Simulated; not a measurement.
# C6N2Br2, Hartree-Fock: a self-consistent calculation at fixed positions

Program: an electronic-structure code (development build), plane waves with its own PAW datasets. The cell is strained, with displaced atoms. It was generated, and needn't be a real material.

## Input

Lengths are in Å, energies in eV and positions fractional. Keys for the starting density, mixing and convergence are left out.

```yaml
crystal:
  lattice:
    - [5.088642, -0.081936, 0.006974]
    - [-0.099279, 6.211437, 0.281258]
    - [-0.610678, 0.291184, 5.973756]
  atoms:
    - { symbol: C, position: [0.05472, 0.240427, 0.748179] }
    - { symbol: C, position: [0.976189, 0.728692, 0.273892] }
    - { symbol: C, position: [0.894019, 0.224579, 0.896894] }
    - { symbol: C, position: [0.127194, 0.750041, 0.114236] }
    - { symbol: C, position: [0.725971, 0.274889, 0.05233] }
    - { symbol: C, position: [0.28021, 0.774921, 0.96504] }
    - { symbol: "N", position: [0.584358, 0.238796, 0.180519] }
    - { symbol: "N", position: [0.416004, 0.740006, 0.82836] }
    - { symbol: Br, position: [0.220693, 0.248879, 0.541178] }
    - { symbol: Br, position: [0.732464, 0.755062, 0.46464] }
kpoints:
  mp_grid: { grid: [2, 2, 2], shift: [0, 0, 0] }
magnetization:
  spin_polarized: false
scf:
  occupations: { method: fermi_dirac }
hamiltonian:
  pseudopotentials: { kind: paw }
  xc: hf
basis:
  ecutwfc: 420
```

## Result

The hybrid ran on the mesh above. Its free energy and density were then corrected to a 4×3×3 mesh, by adding the change that a PBE run showed between the two meshes.

- Free energy: -7705.0094 eV per cell, -770.5009 eV per atom (its zero depends on the PAW datasets)
- Valence electrons: 48
- k-points at the start of the run: 8
- Spin: not polarised

Electrons near each atom are the smooth valence density's integral over a sphere (radii in Å: C 1.06, N 1.02, Br 1.40). The spheres may overlap, only waves up to 11 Å⁻¹ are summed, and the values aren't ionic charges.

| Atom | Electrons |
|---|---|
| C 1 | 4.62 |
| C 2 | 4.19 |
| C 3 | 4.56 |
| C 4 | 4.81 |
| C 5 | 5.14 |
| C 6 | 5.23 |
| N 7 | 5.42 |
| N 8 | 5.27 |
| Br 9 | 6.71 |
| Br 10 | 6.27 |

Long-wave Fourier components of the smooth valence density, as the integral over the cell of the density times exp(-iG·r), in electrons:

| h k l | d, Å | Re | Im |
|---|---|---|---|
| 0 1 0 | 6.189 | 0.56 | -0.01 |
| 0 0 1 | 5.956 | 4.71 | -0.40 |
| 1 0 0 | 5.062 | 2.73 | -0.80 |
| 0 1 1 | 4.504 | 3.22 | 0.36 |
| 0 1 -1 | 4.106 | -2.33 | -0.74 |
| 1 0 -1 | 4.059 | -7.29 | -0.90 |
| 1 -1 0 | 3.962 | -3.69 | 1.16 |
| 1 1 0 | 3.876 | 4.00 | -1.63 |
| 1 0 1 | 3.682 | 4.22 | -0.03 |
| 1 -1 -1 | 3.528 | -1.89 | -2.87 |
| 1 1 -1 | 3.275 | 2.26 | -0.11 |
| 1 1 1 | 3.223 | 27.2 | -0.52 |
| 1 -1 1 | 3.110 | -25.9 | 1.58 |
| 0 2 0 | 3.095 | -26.0 | -1.08 |

This state isn't known to be the ground state.
